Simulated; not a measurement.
# Ba2Cu3Br2O4, PBE: a self-consistent calculation at fixed positions

Program: an electronic-structure code (development build), plane waves with its own PAW datasets. The cell is strained, with displaced atoms. It was generated, and needn't be a real material.

## Input

Lengths are in Å, energies in eV and positions fractional. Keys for the starting density, mixing and convergence are left out.

```yaml
crystal:
  lattice:
    - [0.120415, 5.560519, -0.186589]
    - [5.501607, 0.120415, -0.033824]
    - [2.855456, 3.085642, -7.433776]
  atoms:
    - { symbol: Ba, position: [0.362329, 0.373594, 0.264396] }
    - { symbol: Ba, position: [0.641893, 0.636795, 0.728027] }
    - { symbol: Cu, position: [0.49348, 0.996924, 0.998422] }
    - { symbol: Cu, position: [0.00094, 0.487476, 0.004711] }
    - { symbol: Cu, position: [0.993576, 0.004722, 0.002723] }
    - { symbol: Br, position: [0.747004, 0.249453, 0.498967] }
    - { symbol: Br, position: [0.251867, 0.745115, 0.501675] }
    - { symbol: O, position: [0.245302, 0.247583, 0.003285] }
    - { symbol: O, position: [0.255423, 0.75179, 0.001537] }
    - { symbol: O, position: [0.757538, 0.760407, 0.000233] }
    - { symbol: O, position: [0.743479, 0.239885, 0.003543] }
kpoints:
  mp_grid: { grid: [4, 4, 3], shift: [0.0, 0.5, 0.0] }
magnetization:
  spin_polarized: false
scf:
  occupations: { method: fermi_dirac }
  lower_state_search: "off"
hamiltonian:
  pseudopotentials: { kind: paw }
  xc: pbe
basis:
  ecutwfc: 420
```

## Result

- Free energy: -39616.4230 eV per cell, -3601.4930 eV per atom (its zero depends on the PAW datasets)
- Energy extrapolated to zero smearing: -39616.3635 eV per cell
- Valence electrons: 115
- k-points at the start of the run: 24
- Spin: not polarised

Electrons near each atom are the smooth valence density's integral over a sphere (radii in Å: Ba 1.40, Cu 1.40, Br 1.40, O 0.95). The spheres may overlap, only waves up to 11 Å⁻¹ are summed, and the values aren't ionic charges.

| Atom | Electrons |
|---|---|
| Ba 1 | 7.38 |
| Ba 2 | 7.36 |
| Cu 3 | 19.18 |
| Cu 4 | 19.02 |
| Cu 5 | 19.19 |
| Br 6 | 6.14 |
| Br 7 | 6.15 |
| O 8 | 5.68 |
| O 9 | 5.65 |
| O 10 | 5.65 |
| O 11 | 5.66 |

Long-wave Fourier components of the smooth valence density, as its integral over the cell times exp(-iG·r), in electrons:

| h k l | d, Å | Re | Im |
|---|---|---|---|
| 0 0 1 | 7.311 | 63.0 | -1.00 |
| 1 0 1 | 5.305 | 8.05 | -1.17 |
| 0 1 1 | 5.163 | 9.11 | -1.05 |
| 0 1 0 | 5.129 | 8.86 | -1.22 |
| 1 0 0 | 5.076 | 8.52 | -0.02 |
| 1 1 1 | 3.991 | -14.3 | -1.71 |
| 1 -1 0 | 3.824 | -14.2 | 2.81 |
| 1 0 2 | 3.789 | 23.2 | -1.62 |
| 0 1 2 | 3.665 | 23.7 | -0.58 |
| 0 0 2 | 3.655 | 65.4 | -2.15 |
| 0 1 -1 | 3.629 | 24.2 | -2.14 |
| 1 1 2 | 3.588 | -8.60 | -1.16 |
| 1 0 -1 | 3.546 | 23.0 | 0.48 |
| 1 -1 1 | 3.444 | -8.48 | 2.35 |

This state isn't known to be the ground state.
